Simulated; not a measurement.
# O4Bi2Al2, r2SCAN: a self-consistent calculation at fixed positions

Program: an electronic-structure code (development build), plane waves with its own PAW datasets. The cell is a known structure type with other elements put in, at an estimated volume. It was generated, and needn't be a real material.

## Input

Lengths are in Å, energies in eV and positions fractional. Keys for the starting density, mixing and convergence are left out.

```yaml
crystal:
  lattice:
    - [2.776156, 4.80844, 0.0]
    - [-2.776156, 4.80844, 0.0]
    - [-2.776156, 1.60281, 4.77091]
  atoms:
    - { symbol: O, position: [0.5, 0.5, 0.0] }
    - { symbol: O, position: [0.0, 0.5, 0.0] }
    - { symbol: O, position: [0.5, 0.0, 0.0] }
    - { symbol: O, position: [0.5, 0.0, 0.5] }
    - { symbol: Bi, position: [0.123, 0.754, 0.369] }
    - { symbol: Bi, position: [0.877, 0.246, 0.631] }
    - { symbol: Al, position: [0.381, 0.238, 0.143] }
    - { symbol: Al, position: [0.619, 0.762, 0.857] }
kpoints:
  mp_grid: { grid: [4, 5, 4], shift: [0.0, 0.0, 0.5] }
magnetization:
  spin_polarized: false
scf:
  occupations: { method: cold, width: 0.0711 }
  lower_state_search: "off"
hamiltonian:
  pseudopotentials: { kind: paw }
  xc: r2scan
basis:
  ecutwfc: 500
```

## Result

- Free energy: -28181.6839 eV per cell, -3522.7105 eV per atom (its zero depends on the PAW datasets)
- Energy extrapolated to zero smearing: -28181.6839 eV per cell
- Valence electrons: 60
- k-points at the start of the run: 40
- Spin: not polarised

Electrons near each atom are the smooth valence density's integral over a sphere (radii in Å: O 0.95, Bi 1.40, Al 1.40). The spheres may overlap, only waves up to 11 Å⁻¹ are summed, and the values aren't ionic charges.

| Atom | Electrons |
|---|---|
| O 1 | 5.83 |
| O 2 | 5.82 |
| O 3 | 5.82 |
| O 4 | 5.87 |
| Bi 5 | 12.54 |
| Bi 6 | 12.54 |
| Al 7 | 4.79 |
| Al 8 | 4.79 |

Long-wave Fourier components of the smooth valence density, as its integral over the cell times exp(-iG·r), in electrons:

| h k l | d, Å | Re | Im |
|---|---|---|---|
| 0 0 1 | 4.771 | -2.31 | 0.00 |
| 0 1 1 | 4.558 | 2.71 | 0.00 |
| 1 0 0 | 4.558 | 2.71 | 0.00 |
| 1 1 0 | 4.558 | 2.73 | 0.00 |
| 0 1 0 | 3.991 | 0.60 | 0.00 |
| 1 0 -1 | 3.991 | 0.60 | 0.00 |
| 1 1 1 | 3.991 | 0.60 | 0.00 |
| 0 1 2 | 2.871 | -15.6 | 0.00 |
| 1 0 1 | 2.871 | -15.6 | 0.00 |
| 1 1 -1 | 2.871 | -15.6 | 0.00 |
| 1 2 1 | 2.776 | 14.9 | 0.00 |
| 1 -1 -1 | 2.776 | 14.9 | 0.00 |
| 2 1 0 | 2.776 | 14.9 | 0.00 |
| 0 1 -1 | 2.460 | -16.9 | 0.00 |

This state isn't known to be the ground state.
